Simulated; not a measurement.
# Pd2CaS2, r2SCAN: a self-consistent calculation at fixed positions

Program: an electronic-structure code (development build), plane waves with its own PAW datasets. The cell is a known structure type with other elements put in, at an estimated volume. It was generated, and needn't be a real material.

## Input

Lengths are in Å, energies in eV and positions fractional. Keys for the starting density, mixing and convergence are left out.

```yaml
crystal:
  lattice:
    - [2.00452755, 3.47194377, 0.0]
    - [-2.00452755, 3.47194377, 0.0]
    - [0.0, 0.0, 6.63732689]
  atoms:
    - { symbol: Pd, position: [0.3333, 0.3334, 0.37649] }
    - { symbol: Pd, position: [0.6667, 0.6666, 0.62351] }
    - { symbol: Ca, position: [0.0, 0.0, 0.0] }
    - { symbol: S, position: [0.3333, 0.3334, 0.7463] }
    - { symbol: S, position: [0.6667, 0.6666, 0.2537] }
kpoints:
  mp_grid: { grid: [5, 5, 3], shift: [0.0, 0.0, 0.5] }
magnetization:
  spin_polarized: false
scf:
  occupations: { method: fermi_dirac }
  lower_state_search: "off"
hamiltonian:
  pseudopotentials: { kind: paw }
  xc: r2scan
basis:
  ecutwfc: 500
```

## Result

- Free energy: -17609.3977 eV per cell, -3521.8795 eV per atom (its zero depends on the PAW datasets)
- Energy extrapolated to zero smearing: -17609.3208 eV per cell
- Valence electrons: 58
- k-points at the start of the run: 24
- Spin: not polarised

Electrons near each atom are the smooth valence density's integral over a sphere (radii in Å: Pd 1.40, Ca 1.40, S 1.32). The spheres may overlap, only waves up to 11 Å⁻¹ are summed, and the values aren't ionic charges.

| Atom | Electrons |
|---|---|
| Pd 1 | 17.41 |
| Pd 2 | 17.41 |
| Ca 3 | 8.47 |
| S 4 | 5.52 |
| S 5 | 5.52 |

Long-wave Fourier components of the smooth valence density, as its integral over the cell times exp(-iG·r), in electrons:

| h k l | d, Å | Re | Im |
|---|---|---|---|
| 0 0 1 | 6.637 | -15.0 | 0.00 |
| 1 0 0 | 3.472 | -9.88 | 0.00 |
| 1 1 0 | 3.472 | -9.88 | 0.00 |
| 0 1 0 | 3.472 | -9.90 | 0.00 |
| 0 0 2 | 3.319 | 0.39 | 0.00 |
| 1 0 1 | 3.076 | 4.46 | 0.00 |
| 1 0 -1 | 3.076 | 23.9 | 0.00 |
| 1 1 1 | 3.076 | 23.9 | 0.00 |
| 1 1 -1 | 3.076 | 4.46 | 0.00 |
| 0 1 1 | 3.076 | 4.47 | 0.00 |
| 0 1 -1 | 3.076 | 23.9 | 0.00 |
| 1 0 2 | 2.399 | 22.3 | 0.00 |
| 1 0 -2 | 2.399 | -10.4 | 0.00 |
| 1 1 2 | 2.399 | -10.4 | 0.00 |

This state isn't known to be the ground state.
